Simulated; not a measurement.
# Te6Cr2Ge2, PBE: a self-consistent calculation at fixed positions

Program: an electronic-structure code (development build), plane waves with its own PAW datasets. The cell is strained, with displaced atoms. It was generated, and needn't be a real material.

## Input

Lengths are in Å, energies in eV and positions fractional. Keys for the starting density, mixing and convergence are left out.

```yaml
crystal:
  lattice:
    - [6.867299, -0.056601, 0.137935]
    - [-3.482667, 5.917192, -0.087545]
    - [-3.311939, 1.969795, 6.856712]
  atoms:
    - { symbol: Te, position: [0.885041, 0.665836, 0.776957] }
    - { symbol: Te, position: [0.30504, 0.459571, 0.725712] }
    - { symbol: Te, position: [0.554497, 0.10511, 0.744432] }
    - { symbol: Te, position: [0.131345, 0.298005, 0.285778] }
    - { symbol: Te, position: [0.738558, 0.542813, 0.27245] }
    - { symbol: Te, position: [0.515598, 0.964521, 0.251296] }
    - { symbol: Cr, position: [0.380093, 0.670255, 0.996079] }
    - { symbol: Cr, position: [0.659189, 0.301514, 0.016799] }
    - { symbol: Ge, position: [0.971968, 0.892171, 0.155914] }
    - { symbol: Ge, position: [0.960658, 0.056185, 0.851138] }
kpoints:
  mp_grid: { grid: [3, 3, 3], shift: [0.0, 0.0, 0.5] }
magnetization:
  spin_polarized: false
scf:
  occupations: { method: fermi_dirac }
  lower_state_search: "off"
hamiltonian:
  pseudopotentials: { kind: paw }
  xc: pbe
basis:
  ecutwfc: 420
```

## Result

- Free energy: -57220.3092 eV per cell, -5722.0309 eV per atom (its zero depends on the PAW datasets)
- Energy extrapolated to zero smearing: -57220.0828 eV per cell
- Valence electrons: 152
- k-points at the start of the run: 14
- Spin: not polarised

Electrons near each atom are the smooth valence density's integral over a sphere (radii in Å: Te 1.40, Cr 1.40, Ge 1.40). The spheres may overlap, only waves up to 11 Å⁻¹ are summed, and the values aren't ionic charges.

| Atom | Electrons |
|---|---|
| Te 1 | 14.09 |
| Te 2 | 14.05 |
| Te 3 | 14.11 |
| Te 4 | 13.97 |
| Te 5 | 14.38 |
| Te 6 | 14.18 |
| Cr 7 | 12.97 |
| Cr 8 | 13.47 |
| Ge 9 | 13.44 |
| Ge 10 | 13.09 |

Long-wave Fourier components of the smooth valence density, as the integral over the cell of the density times exp(-iG·r), in electrons:

| h k l | d, Å | Re | Im |
|---|---|---|---|
| 0 0 1 | 6.928 | 34.8 | -1.25 |
| 1 0 0 | 5.712 | -3.89 | 12.7 |
| 1 -1 -1 | 5.683 | 1.47 | -0.43 |
| 0 1 0 | 5.674 | -1.64 | -3.73 |
| 1 -1 0 | 5.264 | 5.96 | 0.24 |
| 0 1 1 | 5.110 | 7.70 | 2.19 |
| 1 0 -1 | 5.055 | -5.24 | 9.81 |
| 1 0 1 | 3.958 | 3.58 | 5.93 |
| 0 1 -1 | 3.907 | 2.38 | 8.18 |
| 1 -1 -2 | 3.849 | -2.77 | 1.32 |
| 1 -1 1 | 3.473 | -3.25 | -1.81 |
| 0 0 2 | 3.464 | -47.1 | 5.88 |
| 1 -2 -1 | 3.432 | 14.9 | -8.43 |
| 2 -1 -1 | 3.431 | 16.5 | 3.18 |

This state isn't known to be the ground state. Spin polarisation was switched off, and a magnetic state may lie much lower.
